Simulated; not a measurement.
# Tm4Si8Ru8, a composed functional: a self-consistent calculation at fixed positions

Program: an electronic-structure code (development build), plane waves with its own PAW datasets. The cell is strained, with displaced atoms. It was generated, and needn't be a real material.

## Input

Lengths are in Å, energies in eV and positions fractional. Keys for the starting density, mixing and convergence are left out.

```yaml
crystal:
  lattice:
    - [-2.048536, 6.309841, 4.73419]
    - [6.293727, -2.136247, 4.842259]
    - [2.075405, 2.163116, -4.800968]
  atoms:
    - { symbol: Tm, position: [0.996931, 0.995577, 0.997406] }
    - { symbol: Tm, position: [0.005383, 0.508999, 0.512259] }
    - { symbol: Tm, position: [0.503239, 0.000271, 0.516958] }
    - { symbol: Tm, position: [0.492677, 0.497912, 0.986487] }
    - { symbol: Si, position: [0.189896, 0.183194, 0.631727] }
    - { symbol: Si, position: [0.194175, 0.687427, 0.133809] }
    - { symbol: Si, position: [0.681751, 0.189964, 0.128576] }
    - { symbol: Si, position: [0.686673, 0.688783, 0.622509] }
    - { symbol: Si, position: [0.311195, 0.315907, 0.371206] }
    - { symbol: Si, position: [0.31231, 0.805655, 0.869909] }
    - { symbol: Si, position: [0.822907, 0.3114, 0.880907] }
    - { symbol: Si, position: [0.803869, 0.809921, 0.374087] }
    - { symbol: Ru, position: [0.380921, 0.120868, 0.010362] }
    - { symbol: Ru, position: [0.380103, 0.620533, 0.495842] }
    - { symbol: Ru, position: [0.871196, 0.132502, 0.497463] }
    - { symbol: Ru, position: [0.875652, 0.626076, 0.004539] }
    - { symbol: Ru, position: [0.125818, 0.372937, 0.99868] }
    - { symbol: Ru, position: [0.124849, 0.87637, 0.498952] }
    - { symbol: Ru, position: [0.618022, 0.366079, 0.489632] }
    - { symbol: Ru, position: [0.625046, 0.872332, 0.007356] }
kpoints:
  mp_grid: { grid: [3, 3, 4], shift: [0.0, 0.5, 0.0] }
magnetization:
  spin_polarized: false
scf:
  occupations: { method: fermi_dirac }
  lower_state_search: "off"
hamiltonian:
  pseudopotentials: { kind: paw }
  xc: { exchange: { slater: 0.53, b88: 0.47 }, correlation: pbesol }
basis:
  ecutwfc: 420
```

## Result

- Free energy: -102500.6468 eV per cell, -5125.0323 eV per atom (its zero depends on the PAW datasets)
- Energy extrapolated to zero smearing: -102499.7082 eV per cell
- Valence electrons: 252
- k-points at the start of the run: 19
- Spin: not polarised

Electrons near each atom are the smooth valence density's integral over a sphere (radii in Å: Tm 1.40, Si 1.40, Ru 1.40). The spheres may overlap, only waves up to 11 Å⁻¹ are summed, and the values aren't ionic charges.

| Atom | Electrons |
|---|---|
| Tm 1 | 20.84 |
| Tm 2 | 20.85 |
| Tm 3 | 20.86 |
| Tm 4 | 20.86 |
| Si 5 | 3.84 |
| Si 6 | 3.87 |
| Si 7 | 3.99 |
| Si 8 | 3.85 |
| Si 9 | 3.94 |
| Si 10 | 3.84 |
| Si 11 | 3.87 |
| Si 12 | 3.85 |
| Ru 13 | 15.39 |
| Ru 14 | 15.43 |
| Ru 15 | 15.34 |
| Ru 16 | 15.31 |
| Ru 17 | 15.41 |
| Ru 18 | 15.34 |
| Ru 19 | 15.36 |
| Ru 20 | 15.37 |

Long-wave Fourier components of the smooth valence density, as the integral over the cell of the density times exp(-iG·r), in electrons:

| h k l | d, Å | Re | Im |
|---|---|---|---|
| 1 0 0 | 7.704 | -1.65 | -0.59 |
| 0 1 0 | 7.698 | 0.05 | 0.55 |
| 1 -1 0 | 5.934 | -0.54 | 0.80 |
| 0 1 -1 | 5.142 | 0.73 | 1.30 |
| 0 0 1 | 5.079 | 0.05 | 2.16 |
| 1 1 0 | 5.061 | -0.12 | 4.94 |
| 1 0 -1 | 5.056 | -0.12 | -0.07 |
| 1 1 -1 | 4.794 | -27.3 | 0.37 |
| 1 -1 1 | 3.898 | 59.7 | -0.66 |
| 2 0 0 | 3.852 | 62.8 | 0.41 |
| 0 2 0 | 3.849 | 58.8 | -0.75 |
| 1 -1 -1 | 3.821 | 61.7 | 1.98 |
| 0 2 -1 | 3.763 | 1.34 | -1.57 |
| 1 0 1 | 3.724 | 1.38 | -0.30 |

This state isn't known to be the ground state. Spin polarisation was switched off, and a magnetic state may lie much lower.
